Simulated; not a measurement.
# N2Fe2As2O2, PBE: a self-consistent calculation at fixed positions

Program: an electronic-structure code (development build), plane waves with its own PAW datasets. The cell is a known structure type with other elements put in, at an estimated volume. It was generated, and needn't be a real material.

## Input

Lengths are in Å, energies in eV and positions fractional. Keys for the starting density, mixing and convergence are left out.

```yaml
crystal:
  lattice:
    - [3.527724, 0.0, 0.0]
    - [0.0, 3.527724, 0.0]
    - [0.0, 0.0, 7.844498]
  atoms:
    - { symbol: "N", position: [0.25, 0.25, 0.1365] }
    - { symbol: "N", position: [0.75, 0.75, 0.8635] }
    - { symbol: Fe, position: [0.75, 0.25, 0.5] }
    - { symbol: Fe, position: [0.25, 0.75, 0.5] }
    - { symbol: As, position: [0.25, 0.25, 0.6625] }
    - { symbol: As, position: [0.75, 0.75, 0.3375] }
    - { symbol: O, position: [0.75, 0.25, 0.0] }
    - { symbol: O, position: [0.25, 0.75, 0.0] }
kpoints:
  mp_grid: { grid: [5, 5, 3], shift: [0.0, 0.0, 0.0] }
magnetization:
  spin_polarized: false
scf:
  occupations: { method: fermi_dirac, width: 0.0768 }
  lower_state_search: "off"
hamiltonian:
  pseudopotentials: { kind: paw }
  xc: pbe
basis:
  ecutwfc: 420
```

## Result

- Free energy: -20557.8645 eV per cell, -2569.7331 eV per atom (its zero depends on the PAW datasets)
- Energy extrapolated to zero smearing: -20557.7900 eV per cell
- Valence electrons: 84
- k-points at the start of the run: 12
- Spin: not polarised

Electrons near each atom are the smooth valence density's integral over a sphere (radii in Å: N 1.02, Fe 1.40, As 1.40, O 0.95). The spheres may overlap, only waves up to 11 Å⁻¹ are summed, and the values aren't ionic charges.

| Atom | Electrons |
|---|---|
| N 1 | 4.11 |
| N 2 | 4.11 |
| Fe 3 | 16.84 |
| Fe 4 | 16.84 |
| As 5 | 14.74 |
| As 6 | 14.74 |
| O 7 | 5.22 |
| O 8 | 5.22 |

Long-wave Fourier components of the smooth valence density, as its integral over the cell times exp(-iG·r), in electrons:

| h k l | d, Å | Re | Im |
|---|---|---|---|
| 0 0 1 | 7.845 | -27.3 | 0.00 |
| 0 0 2 | 3.922 | 24.3 | 0.00 |
| 0 1 1 | 3.217 | 12.7 | 0.00 |
| 0 1 -1 | 3.217 | -12.7 | 0.00 |
| 1 0 1 | 3.217 | 12.7 | 0.00 |
| 1 0 -1 | 3.217 | -12.7 | 0.00 |
| 0 1 2 | 2.623 | -21.8 | 0.00 |
| 0 1 -2 | 2.623 | 21.8 | 0.00 |
| 1 0 2 | 2.623 | -21.8 | 0.00 |
| 1 0 -2 | 2.623 | 21.8 | 0.00 |
| 0 0 3 | 2.615 | 0.14 | 0.00 |
| 1 1 0 | 2.494 | 5.02 | 0.00 |
| 1 -1 0 | 2.494 | -5.02 | 0.00 |
| 1 1 1 | 2.377 | -6.84 | 0.00 |

This state isn't known to be the ground state.
